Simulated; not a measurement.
# I4Bi2K2, r2SCAN: a self-consistent calculation at fixed positions

Program: an electronic-structure code (development build), plane waves with its own PAW datasets. The cell is a known structure type with other elements put in, then strained and with its atoms displaced. It was generated, and needn't be a real material.

## Input

Lengths are in Å, energies in eV and positions fractional. Keys for the starting density, mixing and convergence are left out.

```yaml
crystal:
  lattice:
    - [4.879707, 4.990605, -0.109672]
    - [4.915656, -5.026226, -0.064684]
    - [4.385812, 0.012347, -6.106067]
  atoms:
    - { symbol: I, position: [0.50232, 0.891407, 0.767531] }
    - { symbol: I, position: [0.084413, 0.457628, 0.795782] }
    - { symbol: I, position: [0.494779, 0.11731, 0.223559] }
    - { symbol: I, position: [0.919021, 0.504212, 0.25457] }
    - { symbol: Bi, position: [0.16905, 0.808936, 0.756069] }
    - { symbol: Bi, position: [0.855705, 0.174085, 0.233682] }
    - { symbol: K, position: [0.588012, 0.369901, 0.752277] }
    - { symbol: K, position: [0.343845, 0.61475, 0.22833] }
kpoints:
  mp_grid: { grid: [3, 3, 3], shift: [0.5, 0.5, 0.5] }
magnetization:
  spin_polarized: false
scf:
  occupations: { method: fermi_dirac }
  lower_state_search: "off"
hamiltonian:
  pseudopotentials: { kind: paw }
  xc: r2scan
basis:
  ecutwfc: 500
```

## Result

- Free energy: -58013.4970 eV per cell, -7251.6871 eV per atom (its zero depends on the PAW datasets)
- Energy extrapolated to zero smearing: -58013.4362 eV per cell
- Valence electrons: 116
- k-points at the start of the run: 14
- Spin: not polarised

Electrons near each atom are the smooth valence density's integral over a sphere (radii in Å: I 1.40, Bi 1.40, K 1.40). The spheres may overlap, only waves up to 11 Å⁻¹ are summed, and the values aren't ionic charges.

| Atom | Electrons |
|---|---|
| I 1 | 15.39 |
| I 2 | 15.44 |
| I 3 | 15.28 |
| I 4 | 15.40 |
| Bi 5 | 13.34 |
| Bi 6 | 13.23 |
| K 7 | 7.89 |
| K 8 | 7.93 |

Long-wave Fourier components of the smooth valence density, as its integral over the cell times exp(-iG·r), in electrons:

| h k l | d, Å | Re | Im |
|---|---|---|---|
| 0 1 0 | 6.215 | -6.75 | -4.05 |
| 1 0 0 | 6.147 | -0.39 | -3.95 |
| 0 0 1 | 6.027 | 10.7 | -0.43 |
| 1 0 1 | 5.931 | 23.5 | -7.12 |
| 0 1 1 | 5.926 | -27.7 | -0.85 |
| 1 -1 0 | 5.008 | -53.6 | 3.64 |
| 1 1 1 | 4.887 | -0.10 | 1.22 |
| 1 1 0 | 3.927 | -9.91 | 0.60 |
| 1 -1 1 | 3.870 | -7.50 | 4.87 |
| 1 -1 -1 | 3.834 | -2.97 | 1.96 |
| 1 1 2 | 3.678 | 10.5 | -8.24 |
| 0 1 -1 | 3.572 | 20.2 | -2.23 |
| 1 0 -1 | 3.545 | -18.7 | 1.51 |
| 0 2 1 | 3.509 | -51.3 | -3.58 |

This state isn't known to be the ground state.
